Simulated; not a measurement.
# Pt4Pb2Bi2, r2SCAN: a self-consistent calculation at fixed positions

Program: an electronic-structure code (development build), plane waves with its own PAW datasets. The cell is a known structure type with other elements put in, then strained and with its atoms displaced. It was generated, and needn't be a real material.

## Input

Lengths are in Å, energies in eV and positions fractional. Keys for the starting density, mixing and convergence are left out.

```yaml
crystal:
  lattice:
    - [3.666518, 4.396333, -0.001915]
    - [3.730723, -4.449395, 0.056516]
    - [-1.842233, 0.048577, -5.414139]
  atoms:
    - { symbol: Pt, position: [0.90603, 0.89562, 0.381759] }
    - { symbol: Pt, position: [0.52582, 0.590534, 0.455173] }
    - { symbol: Pt, position: [0.218178, 0.669649, 0.100276] }
    - { symbol: Pt, position: [0.64833, 0.155781, 0.075777] }
    - { symbol: Pb, position: [0.102778, 0.068299, 0.027245] }
    - { symbol: Pb, position: [0.615614, 0.627767, 0.013173] }
    - { symbol: Bi, position: [0.451159, 0.085855, 0.511096] }
    - { symbol: Bi, position: [0.027618, 0.546583, 0.609052] }
kpoints:
  mp_grid: { grid: [4, 3, 4], shift: [0.0, 0.5, 0.0] }
magnetization:
  spin_polarized: false
scf:
  occupations: { method: gaussian, width: 0.0183 }
  lower_state_search: "off"
hamiltonian:
  pseudopotentials: { kind: paw }
  xc: r2scan
basis:
  ecutwfc: 500
```

## Result

- Free energy: -98809.7960 eV per cell, -12351.2245 eV per atom (its zero depends on the PAW datasets)
- Energy extrapolated to zero smearing: -98809.7957 eV per cell
- Valence electrons: 130
- k-points at the start of the run: 26
- Spin: not polarised

Electrons near each atom are the smooth valence density's integral over a sphere (radii in Å: Pt 1.40, Pb 1.40, Bi 1.40). The spheres may overlap, only waves up to 11 Å⁻¹ are summed, and the values aren't ionic charges.

| Atom | Electrons |
|---|---|
| Pt 1 | 17.19 |
| Pt 2 | 17.07 |
| Pt 3 | 17.30 |
| Pt 4 | 16.93 |
| Pb 5 | 12.13 |
| Pb 6 | 12.38 |
| Bi 7 | 12.80 |
| Bi 8 | 12.84 |

Long-wave Fourier components of the smooth valence density, as its integral over the cell times exp(-iG·r), in electrons:

| h k l | d, Å | Re | Im |
|---|---|---|---|
| 0 1 0 | 5.507 | 1.57 | 19.1 |
| 1 0 0 | 5.457 | -7.56 | 3.34 |
| 0 0 1 | 5.400 | 1.09 | -25.0 |
| 0 1 -1 | 4.505 | -2.63 | 2.87 |
| 1 0 -1 | 4.429 | -1.99 | -7.09 |
| 1 -1 0 | 4.422 | 1.59 | -2.46 |
| 1 1 -1 | 3.505 | 8.20 | 14.0 |
| 1 1 0 | 3.493 | 14.1 | 13.1 |
| 1 -1 1 | 3.443 | -7.05 | -2.29 |
| 1 0 1 | 3.435 | 4.97 | -0.66 |
| 0 1 1 | 3.425 | 11.8 | -16.0 |
| 1 -1 -1 | 3.400 | -14.1 | 11.8 |
| 0 2 -1 | 2.771 | -13.8 | -21.5 |
| 0 2 0 | 2.753 | 11.1 | -39.3 |

This state isn't known to be the ground state.
